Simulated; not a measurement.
# K4H4, Hartree-Fock: a self-consistent calculation at fixed positions

Program: an electronic-structure code (development build), plane waves with its own PAW datasets. The cell is strained, with displaced atoms. It was generated, and needn't be a real material.

## Input

Lengths are in Å, energies in eV and positions fractional. Keys for the starting density, mixing and convergence are left out.

```yaml
crystal:
  lattice:
    - [-5.777576, -0.021063, -0.010991]
    - [0.010991, -0.020415, 5.773048]
    - [2.915347, 5.766967, 2.871605]
  atoms:
    - { symbol: K, position: [0.994033, 0.002837, 0.026936] }
    - { symbol: K, position: [0.49453, 0.515023, 0.967682] }
    - { symbol: K, position: [0.664757, 0.667965, 0.513851] }
    - { symbol: K, position: [0.259624, 0.246412, 0.530277] }
    - { symbol: H, position: [0.710932, 0.273016, 0.43472] }
    - { symbol: H, position: [0.311371, 0.760548, 0.52673] }
    - { symbol: H, position: [0.043896, 0.476115, 0.045061] }
    - { symbol: H, position: [0.407422, 0.009008, 0.958757] }
kpoints:
  mp_grid: { grid: [2, 2, 2], shift: [0, 0, 0] }
magnetization:
  spin_polarized: false
scf:
  occupations: { method: cold, width: 0.0538 }
hamiltonian:
  pseudopotentials: { kind: paw }
  xc: hf
basis:
  ecutwfc: 420
```

## Result

The hybrid ran on the mesh above. Its free energy and density were then corrected to a 4×4×3 mesh, by adding the change that a PBE run showed between the two meshes.

- Free energy: -6150.3453 eV per cell, -768.7932 eV per atom (its zero depends on the PAW datasets)
- Valence electrons: 40
- k-points at the start of the run: 8
- Spin: not polarised

Electrons near each atom are the smooth valence density's integral over a sphere (radii in Å: K 1.40, H 0.66). The spheres may overlap, only waves up to 11 Å⁻¹ are summed, and the values aren't ionic charges.

| Atom | Electrons |
|---|---|
| K 1 | 7.81 |
| K 2 | 7.83 |
| K 3 | 7.86 |
| K 4 | 7.83 |
| H 5 | 0.62 |
| H 6 | 0.66 |
| H 7 | 0.61 |
| H 8 | 0.63 |

Long-wave Fourier components of the smooth valence density, as its integral over the cell times exp(-iG·r), in electrons:

| h k l | d, Å | Re | Im |
|---|---|---|---|
| 0 0 1 | 5.766 | -0.08 | 1.93 |
| 1 0 -1 | 5.181 | 3.19 | 3.49 |
| 0 1 0 | 5.177 | -3.35 | -0.62 |
| 1 0 0 | 5.150 | -4.57 | -1.90 |
| 0 1 1 | 5.148 | 3.32 | -1.11 |
| 1 -1 -1 | 4.091 | 0.00 | -0.85 |
| 1 1 0 | 4.076 | 3.19 | -6.23 |
| 1 1 -1 | 3.344 | 14.7 | 5.59 |
| 1 -1 -2 | 3.337 | 17.3 | 3.39 |
| 1 -1 0 | 3.337 | 18.5 | 0.40 |
| 1 1 1 | 3.312 | 16.1 | 3.02 |
| 1 0 -2 | 3.211 | -1.42 | 2.96 |
| 0 1 -1 | 3.210 | 2.75 | 2.38 |
| 1 0 1 | 3.190 | 4.95 | -2.65 |

This state isn't known to be the ground state.
